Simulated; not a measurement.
# Be2P2Li2, a composed functional: a self-consistent calculation at fixed positions

Program: an electronic-structure code (development build), plane waves with its own PAW datasets. The cell is a known structure type with other elements put in, then strained and with its atoms displaced. It was generated, and needn't be a real material.

## Input

Lengths are in Å, energies in eV and positions fractional. Keys for the starting density, mixing and convergence are left out.

```yaml
crystal:
  lattice:
    - [3.963349, -0.021111, 0.006754]
    - [-0.021111, 3.964026, -0.007248]
    - [0.009735, -0.010447, 5.710241]
  atoms:
    - { symbol: Be, position: [0.96904, 0.993815, 0.003879] }
    - { symbol: Be, position: [0.516217, 0.480245, 0.996237] }
    - { symbol: P, position: [0.004208, 0.478728, 0.745969] }
    - { symbol: P, position: [0.496593, 0.022087, 0.226526] }
    - { symbol: Li, position: [0.037039, 0.984427, 0.508816] }
    - { symbol: Li, position: [0.48994, 0.488797, 0.504783] }
kpoints:
  mp_grid: { grid: [5, 5, 3], shift: [0.0, 0.0, 0.5] }
magnetization:
  spin_polarized: false
scf:
  occupations: { method: fermi_dirac }
  lower_state_search: "off"
hamiltonian:
  pseudopotentials: { kind: paw }
  xc: { exchange: pbe, correlation: none }
basis:
  ecutwfc: 420
```

## Result

- Free energy: -2065.7337 eV per cell, -344.2889 eV per atom (its zero depends on the PAW datasets)
- Energy extrapolated to zero smearing: -2065.7336 eV per cell
- Valence electrons: 20
- k-points at the start of the run: 38
- Spin: not polarised

Electrons near each atom are the smooth valence density's integral over a sphere (radii in Å: Be 1.31, P 1.39, Li 1.40). The spheres may overlap, only waves up to 11 Å⁻¹ are summed, and the values aren't ionic charges.

| Atom | Electrons |
|---|---|
| Be 1 | 1.65 |
| Be 2 | 1.67 |
| P 3 | 4.63 |
| P 4 | 4.66 |
| Li 5 | 2.98 |
| Li 6 | 2.98 |

Long-wave Fourier components of the smooth valence density, as the integral over the cell of the density times exp(-iG·r), in electrons:

| h k l | d, Å | Re | Im |
|---|---|---|---|
| 0 0 1 | 5.710 | -1.78 | 0.27 |
| 0 1 0 | 3.964 | -0.01 | -0.85 |
| 1 0 0 | 3.963 | -0.06 | -0.50 |
| 0 1 -1 | 3.262 | 0.43 | 4.19 |
| 1 0 1 | 3.261 | -0.31 | 5.17 |
| 1 0 -1 | 3.251 | -0.40 | -3.64 |
| 0 1 1 | 3.251 | 0.38 | -4.45 |
| 0 0 2 | 2.855 | 1.27 | -0.91 |
| 1 -1 0 | 2.818 | 1.14 | -0.65 |
| 1 1 0 | 2.788 | 1.24 | 0.15 |
| 1 -1 1 | 2.532 | -3.26 | 0.65 |
| 1 -1 -1 | 2.522 | -2.55 | 0.37 |
| 1 1 -1 | 2.505 | -3.24 | -0.04 |
| 1 1 1 | 2.505 | -2.68 | 0.25 |

This state isn't known to be the ground state.
